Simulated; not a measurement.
# Sc2I4, HSE06: a self-consistent calculation at fixed positions

Program: an electronic-structure code (development build), plane waves with its own PAW datasets. The cell is a known structure type with other elements put in, then strained and with its atoms displaced. It was generated, and needn't be a real material.

## Input

Lengths are in Å, energies in eV and positions fractional. Keys for the starting density, mixing and convergence are left out.

```yaml
crystal:
  lattice:
    - [1.912947, 3.345208, -0.02109]
    - [-1.951709, 3.367587, -0.025744]
    - [0.018347, -0.106595, 15.519671]
  atoms:
    - { symbol: Sc, position: [0.299738, 0.355397, 0.25248] }
    - { symbol: Sc, position: [0.569805, 0.661647, 0.749076] }
    - { symbol: I, position: [0.34784, 0.279626, 0.618181] }
    - { symbol: I, position: [0.708916, 0.663373, 0.125533] }
    - { symbol: I, position: [0.373979, 0.346943, 0.882569] }
    - { symbol: I, position: [0.636924, 0.688046, 0.372373] }
kpoints:
  mp_grid: { grid: [3, 3, 1], shift: [0, 0, 0] }
magnetization:
  spin_polarized: false
scf:
  occupations: { method: fermi_dirac }
hamiltonian:
  pseudopotentials: { kind: paw }
  xc: hse06
basis:
  ecutwfc: 420
```

## Result

The hybrid ran on the mesh above. Its free energy and density were then corrected to a 5×5×2 mesh, by adding the change that a PBE run showed between the two meshes.

- Free energy: -34348.6328 eV per cell, -5724.7721 eV per atom (its zero depends on the PAW datasets)
- Valence electrons: 90
- k-points at the start of the run: 5
- Spin: not polarised

Electrons near each atom are the smooth valence density's integral over a sphere (radii in Å: Sc 1.40, I 1.40). The spheres may overlap, only waves up to 11 Å⁻¹ are summed, and the values aren't ionic charges.

| Atom | Electrons |
|---|---|
| Sc 1 | 9.44 |
| Sc 2 | 9.38 |
| I 3 | 15.16 |
| I 4 | 15.16 |
| I 5 | 15.16 |
| I 6 | 15.18 |

Long-wave Fourier components of the smooth valence density, as its integral over the cell times exp(-iG·r), in electrons:

| h k l | d, Å | Re | Im |
|---|---|---|---|
| 0 0 1 | 15.518 | -0.01 | -1.32 |
| 0 0 2 | 7.759 | -17.5 | 0.16 |
| 0 0 3 | 5.173 | 1.09 | 3.14 |
| 0 0 4 | 3.880 | -33.4 | -0.71 |
| 0 1 0 | 3.366 | -26.2 | 0.14 |
| 1 1 0 | 3.356 | -25.4 | -0.07 |
| 1 0 0 | 3.332 | -32.3 | -1.42 |
| 0 1 -1 | 3.296 | -20.3 | -1.13 |
| 1 1 -1 | 3.290 | 15.2 | -3.73 |
| 0 1 1 | 3.283 | 12.0 | 2.90 |
| 1 1 1 | 3.271 | -10.5 | 10.4 |
| 1 0 -1 | 3.261 | -13.4 | 8.89 |
| 1 0 1 | 3.255 | 17.3 | -3.74 |
| 0 0 5 | 3.104 | -1.35 | 4.34 |

This state isn't known to be the ground state.
